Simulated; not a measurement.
# BiKS2, PBE0: a self-consistent calculation at fixed positions

Program: an electronic-structure code (development build), plane waves with its own PAW datasets. The cell matches entry 1559617 of the Crystallography Open Database, at 1.045 times its volume per atom.

## Input

Lengths are in Å, energies in eV and positions fractional. Keys for the starting density, mixing and convergence are left out.

```yaml
crystal:
  lattice:
    - [2.094951, 3.628556, 0.0]
    - [-2.094951, 3.628556, 0.0]
    - [0.0, -2.419038, 7.472443]
  atoms:
    - { symbol: Bi, position: [0.0, 0.0, 0.0] }
    - { symbol: K, position: [0.5, 0.5, 0.5] }
    - { symbol: S, position: [0.73773, 0.73773, 0.21319] }
    - { symbol: S, position: [0.26227, 0.26227, 0.78681] }
kpoints:
  mp_grid: { grid: [3, 3, 2], shift: [0, 0, 0] }
magnetization:
  spin_polarized: false
scf:
  occupations: { method: fermi_dirac, width: 0.0509 }
hamiltonian:
  pseudopotentials: { kind: paw }
  xc: pbe0
basis:
  ecutwfc: 420
```

## Result

The hybrid ran on the mesh above. Its free energy and density were then corrected to a 5×5×3 mesh, by adding the change that a PBE run showed between the two meshes.

- Free energy: -15744.7883 eV per cell, -3936.1971 eV per atom (its zero depends on the PAW datasets)
- Valence electrons: 36
- k-points at the start of the run: 8
- Spin: not polarised

Electrons near each atom are the smooth valence density's integral over a sphere (radii in Å: Bi 1.40, K 1.40, S 1.32). The spheres may overlap, only waves up to 11 Å⁻¹ are summed, and the values aren't ionic charges.

| Atom | Electrons |
|---|---|
| Bi 1 | 12.50 |
| K 2 | 7.84 |
| S 3 | 5.26 |
| S 4 | 5.26 |

Long-wave Fourier components of the smooth valence density, as the integral over the cell of the density times exp(-iG·r), in electrons:

| h k l | d, Å | Re | Im |
|---|---|---|---|
| 0 0 1 | 7.472 | 7.68 | 0.00 |
| 0 0 2 | 3.736 | 8.91 | 0.00 |
| 0 1 0 | 3.582 | 2.82 | 0.00 |
| 1 1 -1 | 3.582 | 2.82 | 0.00 |
| 1 0 0 | 3.582 | 2.82 | 0.00 |
| 0 1 -1 | 3.452 | 8.04 | 0.00 |
| 1 1 0 | 3.452 | 8.04 | 0.00 |
| 1 0 -1 | 3.452 | 8.04 | 0.00 |
| 0 1 1 | 3.046 | 18.3 | 0.00 |
| 1 1 -2 | 3.046 | 18.3 | 0.00 |
| 1 0 1 | 3.046 | 18.3 | 0.00 |
| 0 1 -2 | 2.821 | 0.80 | 0.00 |
| 1 1 1 | 2.821 | 0.80 | 0.00 |
| 1 0 -2 | 2.821 | 0.80 | 0.00 |

This state isn't known to be the ground state.
